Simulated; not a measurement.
# BaO3H3, revPBE: a self-consistent calculation at fixed positions

Program: an electronic-structure code (development build), plane waves with its own PAW datasets. The system is an isolated atom, molecule or cluster in a periodic box.

## Input

Lengths are in Å, energies in eV and positions fractional. Keys for the starting density, mixing and convergence are left out.

```yaml
crystal:
  lattice:
    - [16.535852, 0.0, 0.0]
    - [0.0, 16.535852, 0.0]
    - [0.0, 0.0, 16.535852]
  atoms:
    - { symbol: Ba, position: [0.5, 0.5, 0.5] }
    - { symbol: O, position: [0.658554234, 0.5, 0.565136745] }
    - { symbol: H, position: [0.661266188, 0.5, 0.623784351] }
    - { symbol: O, position: [0.420722883, 0.637311995, 0.565136745] }
    - { symbol: H, position: [0.419366906, 0.639660615, 0.623784351] }
    - { symbol: O, position: [0.420722883, 0.362688005, 0.565136745] }
    - { symbol: H, position: [0.419366906, 0.360339385, 0.623784351] }
kpoints:
  mp_grid: { grid: [1, 1, 1], shift: [0.0, 0.0, 0.0] }
magnetization:
  spin_polarized: false
scf:
  occupations: { method: fermi_dirac, width: 0.0147 }
  lower_state_search: "off"
hamiltonian:
  pseudopotentials: { kind: paw }
  xc: revpbe
total_charge: -1
basis:
  ecutwfc: 420
```

## Result

- Free energy: -7713.3534 eV per cell, -1101.9076 eV per atom (its zero depends on the PAW datasets)
- Energy extrapolated to zero smearing: -7713.3534 eV per cell
- Valence electrons: 32
- k-points at the start of the run: 1
- Spin: not polarised

Electrons near each atom are the smooth valence density's integral over a sphere (radii in Å: Ba 1.40, O 0.95, H 0.66). The spheres may overlap, only waves up to 11 Å⁻¹ are summed, and the values aren't ionic charges.

| Atom | Electrons |
|---|---|
| Ba 1 | 7.30 |
| O 2 | 5.72 |
| H 3 | 1.06 |
| O 4 | 5.72 |
| H 5 | 1.06 |
| O 6 | 5.72 |
| H 7 | 1.06 |

Long-wave Fourier components of the smooth valence density, as its integral over the cell times exp(-iG·r), in electrons:

| h k l | d, Å | Re | Im |
|---|---|---|---|
| 0 0 1 | 16.536 | -29.0 | 9.80 |
| 0 1 0 | 16.536 | -26.0 | 0.00 |
| 1 0 0 | 16.536 | -26.0 | -0.88 |
| 0 1 1 | 11.693 | 23.7 | -7.38 |
| 0 1 -1 | 11.693 | 23.7 | 7.38 |
| 1 0 1 | 11.693 | 24.1 | -6.60 |
| 1 0 -1 | 11.693 | 23.3 | 8.16 |
| 1 1 0 | 11.693 | 20.8 | -1.63 |
| 1 -1 0 | 11.693 | 20.8 | -1.63 |
| 1 1 1 | 9.547 | -18.4 | 6.76 |
| 1 1 -1 | 9.547 | -19.8 | -3.86 |
| 1 -1 1 | 9.547 | -18.4 | 6.76 |
| 1 -1 -1 | 9.547 | -19.8 | -3.86 |
| 0 0 2 | 8.268 | 21.3 | -16.6 |

This state isn't known to be the ground state.
